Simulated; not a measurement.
# Ba4Ca2Te2O12, r2SCAN: a self-consistent calculation at fixed positions

Program: an electronic-structure code (development build), plane waves with its own PAW datasets. The cell is a slab in vacuum. It was generated, and needn't be a real material.

## Input

Lengths are in Å, energies in eV and positions fractional. Keys for the starting density, mixing and convergence are left out.

```yaml
crystal:
  lattice:
    - [6.047094, 0.0, 0.0]
    - [-3.166253, -5.204567, 0.0]
    - [0.0, 0.0, 17.443148]
  atoms:
    - { symbol: Ba, position: [0.480684, 0.545225, 0.236959] }
    - { symbol: Ba, position: [0.174372, 0.886722, 0.526477] }
    - { symbol: Ba, position: [0.135342, 0.872237, 0.099898] }
    - { symbol: Ba, position: [0.836031, 0.218085, 0.378914] }
    - { symbol: Ca, position: [0.808092, 0.200679, 0.167839] }
    - { symbol: Ca, position: [0.468738, 0.512045, 0.448364] }
    - { symbol: Te, position: [0.426408, 0.525904, 0.030319] }
    - { symbol: Te, position: [0.148339, 0.876141, 0.314319] }
    - { symbol: O, position: [0.180244, 0.398179, 0.101889] }
    - { symbol: O, position: [0.848238, 0.708612, 0.382131] }
    - { symbol: O, position: [0.995258, 0.005339, 0.245547] }
    - { symbol: O, position: [0.675966, 0.345585, 0.517193] }
    - { symbol: O, position: [0.46008, 0.027857, 0.243571] }
    - { symbol: O, position: [0.119923, 0.309652, 0.533404] }
    - { symbol: O, position: [0.598575, 0.358, 0.09973] }
    - { symbol: O, position: [0.334875, 0.723657, 0.375293] }
    - { symbol: O, position: [0.957248, 0.537875, 0.250508] }
    - { symbol: O, position: [0.669515, 0.873985, 0.522322] }
    - { symbol: O, position: [0.644491, 0.854693, 0.093502] }
    - { symbol: O, position: [0.300115, 0.161231, 0.376705] }
kpoints:
  mp_grid: { grid: [4, 4, 1], shift: [0.0, 0.0, 0.0] }
magnetization:
  spin_polarized: false
scf:
  occupations: { method: fermi_dirac }
  lower_state_search: "off"
hamiltonian:
  pseudopotentials: { kind: paw }
  xc: r2scan
basis:
  ecutwfc: 500
```

## Result

- Free energy: -48322.0148 eV per cell, -2416.1007 eV per atom (its zero depends on the PAW datasets)
- Energy extrapolated to zero smearing: -48321.8143 eV per cell
- Valence electrons: 164
- k-points at the start of the run: 10
- Spin: not polarised

Electrons near each atom are the smooth valence density's integral over a sphere (radii in Å: Ba 1.40, Ca 1.40, Te 1.40, O 0.95). The spheres may overlap, only waves up to 11 Å⁻¹ are summed, and the values aren't ionic charges.

| Atom | Electrons |
|---|---|
| Ba 1 | 7.33 |
| Ba 2 | 7.29 |
| Ba 3 | 7.31 |
| Ba 4 | 7.33 |
| Ca 5 | 8.73 |
| Ca 6 | 8.75 |
| Te 7 | 14.53 |
| Te 8 | 15.00 |
| O 9 | 5.84 |
| O 10 | 5.72 |
| O 11 | 5.75 |
| O 12 | 5.40 |
| O 13 | 5.70 |
| O 14 | 5.36 |
| O 15 | 5.61 |
| O 16 | 5.67 |
| O 17 | 5.68 |
| O 18 | 5.36 |
| O 19 | 5.64 |
| O 20 | 5.82 |

Long-wave Fourier components of the smooth valence density, as its integral over the cell times exp(-iG·r), in electrons:

| h k l | d, Å | Re | Im |
|---|---|---|---|
| 0 0 1 | 17.443 | -19.0 | -87.2 |
| 0 0 2 | 8.722 | 14.4 | -6.19 |
| 0 0 3 | 5.814 | -4.47 | -15.5 |
| 1 -1 0 | 5.291 | 11.3 | -2.52 |
| 0 1 0 | 5.205 | -4.24 | 5.51 |
| 1 0 0 | 5.166 | -7.35 | -12.2 |
| 1 -1 1 | 5.063 | -3.96 | 14.2 |
| 1 -1 -1 | 5.063 | 13.6 | 11.7 |
| 0 1 1 | 4.987 | -7.04 | -8.11 |
| 0 1 -1 | 4.987 | -17.2 | 2.80 |
| 1 0 1 | 4.954 | -16.8 | -2.78 |
| 1 0 -1 | 4.954 | -4.40 | 4.77 |
| 1 -1 2 | 4.524 | 32.9 | 15.2 |
| 1 -1 -2 | 4.524 | 3.22 | 15.8 |

This state isn't known to be the ground state.
